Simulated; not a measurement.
# Be12S11N, r2SCAN: a self-consistent calculation at fixed positions

Program: an electronic-structure code (development build), plane waves with its own PAW datasets. The cell is a crystal's, with a point defect. It was generated, and needn't be a real material.

## Input

Lengths are in Å, energies in eV and positions fractional. Keys for the starting density, mixing and convergence are left out.

```yaml
crystal:
  lattice:
    - [0.0, 4.84019498, 4.84019498]
    - [4.84019498, 0.0, 4.84019498]
    - [7.26029248, 7.26029248, 0.0]
  atoms:
    - { symbol: Be, position: [0.0, 0.0, 0.0] }
    - { symbol: Be, position: [0.0, 0.0, 0.333333333] }
    - { symbol: Be, position: [0.0, 0.0, 0.666666667] }
    - { symbol: Be, position: [0.0, 0.5, 0.0] }
    - { symbol: Be, position: [0.0, 0.5, 0.333333333] }
    - { symbol: Be, position: [0.008288788, 0.497237071, 0.664824714] }
    - { symbol: Be, position: [0.5, 0.0, 0.0] }
    - { symbol: Be, position: [0.5, 0.0, 0.333333333] }
    - { symbol: Be, position: [0.497237071, 0.008288788, 0.664824714] }
    - { symbol: Be, position: [0.497237071, 0.497237071, 0.005525859] }
    - { symbol: Be, position: [0.5, 0.5, 0.333333333] }
    - { symbol: Be, position: [0.497237071, 0.497237071, 0.664824714] }
    - { symbol: S, position: [0.125, 0.125, 0.083333333] }
    - { symbol: S, position: [0.125, 0.125, 0.416666667] }
    - { symbol: S, position: [0.125, 0.125, 0.75] }
    - { symbol: S, position: [0.125, 0.625, 0.083333333] }
    - { symbol: S, position: [0.125, 0.625, 0.416666667] }
    - { symbol: S, position: [0.125, 0.625, 0.75] }
    - { symbol: S, position: [0.625, 0.125, 0.083333333] }
    - { symbol: S, position: [0.625, 0.125, 0.416666667] }
    - { symbol: S, position: [0.625, 0.125, 0.75] }
    - { symbol: S, position: [0.625, 0.625, 0.083333333] }
    - { symbol: S, position: [0.625, 0.625, 0.416666667] }
    - { symbol: "N", position: [0.625, 0.625, 0.75], spin: 1.0 }
kpoints:
  mp_grid: { grid: [3, 3, 2], shift: [0.5, 0.5, 0.5] }
magnetization:
  spin_polarized: true
scf:
  occupations: { method: fermi_dirac }
hamiltonian:
  pseudopotentials: { kind: paw }
  xc: r2scan
basis:
  ecutwfc: 500
```

## Result

- Free energy: -11493.2143 eV per cell, -478.8839 eV per atom (its zero depends on the PAW datasets)
- Energy extrapolated to zero smearing: -11493.2022 eV per cell
- Valence electrons: 95
- k-points at the start of the run: 6
- Spin: collinear
- Total spin moment of the cell: about 1.0 μB

Electrons near each atom are the smooth valence density's integral over a sphere (radii in Å: Be 1.31, S 1.32, N 1.02). The spheres may overlap, only waves up to 11 Å⁻¹ are summed, and the values aren't ionic charges. The spin moments are the program's own, from other spheres that don't overlap.

| Atom | Electrons | Spin moment, μB |
|---|---|---|
| Be 1 | 2.42 | 0.00 |
| Be 2 | 2.42 | 0.00 |
| Be 3 | 2.41 | 0.00 |
| Be 4 | 2.42 | 0.00 |
| Be 5 | 2.42 | 0.00 |
| Be 6 | 2.21 | 0.01 |
| Be 7 | 2.42 | 0.00 |
| Be 8 | 2.42 | 0.00 |
| Be 9 | 2.21 | 0.01 |
| Be 10 | 2.21 | 0.01 |
| Be 11 | 2.42 | 0.00 |
| Be 12 | 2.21 | 0.01 |
| S 13 | 5.63 | 0.00 |
| S 14 | 5.63 | 0.00 |
| S 15 | 5.63 | 0.00 |
| S 16 | 5.63 | 0.01 |
| S 17 | 5.63 | 0.01 |
| S 18 | 5.63 | 0.02 |
| S 19 | 5.63 | 0.01 |
| S 20 | 5.63 | 0.01 |
| S 21 | 5.63 | 0.02 |
| S 22 | 5.63 | 0.00 |
| S 23 | 5.63 | 0.00 |
| N 24 | 4.51 | 0.64 |

Long-wave Fourier components of the smooth valence density, as its integral over the cell times exp(-iG·r), in electrons:

| h k l | d, Å | Re | Im |
|---|---|---|---|
| 0 0 1 | 8.383 | -0.05 | -0.68 |
| 1 1 1 | 5.928 | -0.36 | -0.06 |
| 0 1 1 | 5.589 | 0.27 | 0.25 |
| 1 0 1 | 5.589 | 0.27 | 0.25 |
| 0 1 0 | 5.589 | 0.15 | -0.27 |
| 1 0 0 | 5.589 | 0.15 | -0.27 |
| 1 1 2 | 4.840 | 0.06 | -0.12 |
| 1 1 0 | 4.840 | 0.00 | 0.03 |
| 0 0 2 | 4.192 | -0.15 | -0.05 |
| 0 1 2 | 4.067 | 0.06 | -0.05 |
| 1 0 2 | 4.067 | 0.06 | -0.05 |
| 0 1 -1 | 4.067 | 0.14 | 0.16 |
| 1 0 -1 | 4.067 | 0.14 | 0.16 |
| 1 1 3 | 3.422 | -0.44 | 0.00 |

This state isn't known to be the ground state.
